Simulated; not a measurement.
# Pt2CuO2Cl2, a composed functional: a self-consistent calculation at fixed positions

Program: an electronic-structure code (development build), plane waves with its own PAW datasets. The cell is a known structure type with other elements put in, at an estimated volume. It was generated, and needn't be a real material.

## Input

Lengths are in Å, energies in eV and positions fractional. Keys for the starting density, mixing and convergence are left out.

```yaml
crystal:
  lattice:
    - [0.0, 3.676457, 0.0]
    - [3.676457, 0.0, 0.0]
    - [1.838228, 1.838228, -7.222504]
  atoms:
    - { symbol: Pt, position: [0.3922, 0.3922, 0.2156] }
    - { symbol: Pt, position: [0.6078, 0.6078, 0.7844] }
    - { symbol: Cu, position: [0.0, 0.0, 0.0] }
    - { symbol: O, position: [0.5, 0.0, 0.0] }
    - { symbol: O, position: [0.0, 0.5, 0.0] }
    - { symbol: Cl, position: [0.1832, 0.1832, 0.6336] }
    - { symbol: Cl, position: [0.8168, 0.8168, 0.3664] }
kpoints:
  mp_grid: { grid: [5, 5, 3], shift: [0.0, 0.0, 0.5] }
magnetization:
  spin_polarized: false
scf:
  occupations: { method: gaussian, width: 0.0416 }
  lower_state_search: "off"
hamiltonian:
  pseudopotentials: { kind: paw }
  xc: { exchange: r2scan, correlation: pbesol }
basis:
  ecutwfc: 500
```

## Result

- Free energy: -35042.1146 eV per cell, -5006.0164 eV per atom (its zero depends on the PAW datasets)
- Energy extrapolated to zero smearing: -35042.1129 eV per cell
- Valence electrons: 81
- k-points at the start of the run: 24
- Spin: not polarised

Electrons near each atom are the smooth valence density's integral over a sphere (radii in Å: Pt 1.40, Cu 1.40, O 0.95, Cl 1.28). The spheres may overlap, only waves up to 11 Å⁻¹ are summed, and the values aren't ionic charges.

| Atom | Electrons |
|---|---|
| Pt 1 | 16.59 |
| Pt 2 | 16.59 |
| Cu 3 | 19.97 |
| O 4 | 5.68 |
| O 5 | 5.68 |
| Cl 6 | 6.21 |
| Cl 7 | 6.21 |

Long-wave Fourier components of the smooth valence density, as its integral over the cell times exp(-iG·r), in electrons:

| h k l | d, Å | Re | Im |
|---|---|---|---|
| 0 0 1 | 7.223 | 28.0 | 0.00 |
| 0 0 2 | 3.611 | 1.54 | 0.00 |
| 0 1 0 | 3.563 | -0.35 | 0.00 |
| 0 1 1 | 3.563 | -0.35 | 0.00 |
| 1 0 0 | 3.563 | -0.35 | 0.00 |
| 1 0 1 | 3.563 | -0.35 | 0.00 |
| 0 1 2 | 2.922 | 17.3 | 0.00 |
| 0 1 -1 | 2.922 | 17.3 | 0.00 |
| 1 0 2 | 2.922 | 17.3 | 0.00 |
| 1 0 -1 | 2.922 | 17.3 | 0.00 |
| 1 1 1 | 2.600 | 29.8 | 0.00 |
| 1 -1 0 | 2.600 | 29.8 | 0.00 |
| 1 1 0 | 2.446 | 6.06 | 0.00 |
| 1 1 2 | 2.446 | 6.06 | 0.00 |

This state isn't known to be the ground state.
